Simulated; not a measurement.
# Sm3LaP8Cu4, PBE: a self-consistent calculation at fixed positions

Program: an electronic-structure code (development build), plane waves with its own PAW datasets. The cell is a crystal's, with a point defect. It was generated, and needn't be a real material.

## Input

Lengths are in Å, energies in eV and positions fractional. Keys for the starting density, mixing and convergence are left out.

```yaml
crystal:
  lattice:
    - [-0.000399, 7.620515, -0.004023]
    - [3.791886, -0.000199, -0.004107]
    - [1.906236, 1.910119, -9.686696]
  atoms:
    - { symbol: Sm, position: [0.044035, 0.138303, 0.778947] }
    - { symbol: Sm, position: [0.576655, 0.105205, 0.765434] }
    - { symbol: La, position: [0.439422, 0.893686, 0.221999] }
    - { symbol: Sm, position: [0.935455, 0.862546, 0.234738] }
    - { symbol: P, position: [0.177288, 0.334636, 0.307994] }
    - { symbol: P, position: [0.672477, 0.360977, 0.319218] }
    - { symbol: P, position: [0.330355, 0.651213, 0.684825] }
    - { symbol: P, position: [0.82233, 0.670697, 0.683339] }
    - { symbol: Cu, position: [0.377113, 0.255133, 0.504692] }
    - { symbol: Cu, position: [0.867616, 0.244943, 0.500639] }
    - { symbol: Cu, position: [0.121682, 0.73665, 0.505658] }
    - { symbol: Cu, position: [0.616339, 0.746957, 0.497066] }
    - { symbol: P, position: [0.246942, 0.007358, 0.013956] }
    - { symbol: P, position: [0.756447, 0.013059, 0.991994] }
    - { symbol: P, position: [0.992728, 0.465637, 0.00381] }
    - { symbol: P, position: [0.493504, 0.504648, 0.001537] }
kpoints:
  mp_grid: { grid: [3, 5, 2], shift: [0.5, 0.5, 0.5] }
magnetization:
  spin_polarized: false
scf:
  occupations: { method: fermi_dirac }
  lower_state_search: "off"
hamiltonian:
  pseudopotentials: { kind: paw }
  xc: pbe
basis:
  ecutwfc: 420
```

## Result

- Free energy: -63528.1292 eV per cell, -3970.5081 eV per atom (its zero depends on the PAW datasets)
- Energy extrapolated to zero smearing: -63527.0851 eV per cell
- Valence electrons: 175
- k-points at the start of the run: 15
- Spin: not polarised

Electrons near each atom are the smooth valence density's integral over a sphere (radii in Å: Sm 1.40, La 1.40, P 1.39, Cu 1.40). The spheres may overlap, only waves up to 11 Å⁻¹ are summed, and the values aren't ionic charges.

| Atom | Electrons |
|---|---|
| Sm 1 | 13.85 |
| Sm 2 | 13.89 |
| La 3 | 8.49 |
| Sm 4 | 13.88 |
| P 5 | 4.62 |
| P 6 | 4.70 |
| P 7 | 4.57 |
| P 8 | 4.72 |
| Cu 9 | 18.54 |
| Cu 10 | 18.54 |
| Cu 11 | 18.47 |
| Cu 12 | 18.60 |
| P 13 | 4.44 |
| P 14 | 4.50 |
| P 15 | 4.47 |
| P 16 | 4.47 |

Long-wave Fourier components of the smooth valence density, as its integral over the cell times exp(-iG·r), in electrons:

| h k l | d, Å | Re | Im |
|---|---|---|---|
| 0 0 1 | 9.684 | -55.5 | 5.50 |
| 1 0 0 | 7.476 | 4.37 | 5.26 |
| 1 0 1 | 6.566 | 2.38 | -4.21 |
| 1 0 -1 | 5.430 | 2.63 | 2.96 |
| 0 0 2 | 4.842 | 29.5 | -0.44 |
| 1 0 2 | 4.480 | -8.66 | -2.62 |
| 1 0 -2 | 3.746 | -3.34 | -4.58 |
| 2 0 1 | 3.739 | 21.8 | 3.66 |
| 2 0 0 | 3.738 | 21.2 | -2.01 |
| 0 1 1 | 3.723 | 25.1 | 2.35 |
| 0 1 0 | 3.720 | 18.6 | -3.68 |
| 1 1 1 | 3.382 | 2.65 | -2.86 |
| 1 -1 0 | 3.382 | 2.29 | 2.48 |
| 1 -1 -1 | 3.284 | 7.56 | 6.07 |

This state isn't known to be the ground state.
